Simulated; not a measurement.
# Pd2Bi4, PBE: a self-consistent calculation at fixed positions

Program: an electronic-structure code (development build), plane waves with its own PAW datasets. The cell is a known structure type with other elements put in, at an estimated volume. It was generated, and needn't be a real material.

## Input

Lengths are in Å, energies in eV and positions fractional. Keys for the starting density, mixing and convergence are left out.

```yaml
crystal:
  lattice:
    - [0.0, 4.119001, 0.0]
    - [6.526744, -2.0595, 0.0]
    - [1.070981, 0.0, -5.515757]
  atoms:
    - { symbol: Pd, position: [0.23124, 0.46248, 0.6517] }
    - { symbol: Pd, position: [0.76876, 0.53752, 0.3483] }
    - { symbol: Bi, position: [0.41717, 0.83434, 0.3019] }
    - { symbol: Bi, position: [0.58283, 0.16566, 0.6981] }
    - { symbol: Bi, position: [0.15928, 0.31856, 0.17996] }
    - { symbol: Bi, position: [0.84072, 0.68144, 0.82004] }
kpoints:
  mp_grid: { grid: [5, 3, 3], shift: [0.5, 0.5, 0.5] }
magnetization:
  spin_polarized: false
scf:
  occupations: { method: fermi_dirac, width: 0.0387 }
  lower_state_search: "off"
hamiltonian:
  pseudopotentials: { kind: paw }
  xc: pbe
basis:
  ecutwfc: 420
```

## Result

- Free energy: -63532.8969 eV per cell, -10588.8162 eV per atom (its zero depends on the PAW datasets)
- Energy extrapolated to zero smearing: -63532.8912 eV per cell
- Valence electrons: 96
- k-points at the start of the run: 23
- Spin: not polarised

Electrons near each atom are the smooth valence density's integral over a sphere (radii in Å: Pd 1.40, Bi 1.40). The spheres may overlap, only waves up to 11 Å⁻¹ are summed, and the values aren't ionic charges.

| Atom | Electrons |
|---|---|
| Pd 1 | 17.54 |
| Pd 2 | 17.54 |
| Bi 3 | 12.84 |
| Bi 4 | 12.84 |
| Bi 5 | 12.83 |
| Bi 6 | 12.83 |

Long-wave Fourier components of the smooth valence density, as its integral over the cell times exp(-iG·r), in electrons:

| h k l | d, Å | Re | Im |
|---|---|---|---|
| 0 1 0 | 6.407 | -29.3 | 0.00 |
| 0 0 1 | 5.516 | -15.6 | 0.00 |
| 0 1 1 | 4.640 | 14.8 | 0.00 |
| 1 0 0 | 3.921 | -3.30 | 0.00 |
| 1 -1 0 | 3.921 | -3.30 | 0.00 |
| 0 1 -1 | 3.834 | 3.56 | 0.00 |
| 1 0 1 | 3.288 | 6.04 | 0.00 |
| 1 -1 -1 | 3.288 | 6.05 | 0.00 |
| 0 2 0 | 3.204 | 2.64 | 0.00 |
| 1 0 -1 | 3.111 | 7.38 | 0.00 |
| 1 -1 1 | 3.111 | 7.39 | 0.00 |
| 0 2 1 | 3.033 | 1.35 | 0.00 |
| 1 -2 0 | 2.965 | -23.5 | 0.00 |
| 1 1 0 | 2.965 | -23.5 | 0.00 |

This state isn't known to be the ground state.
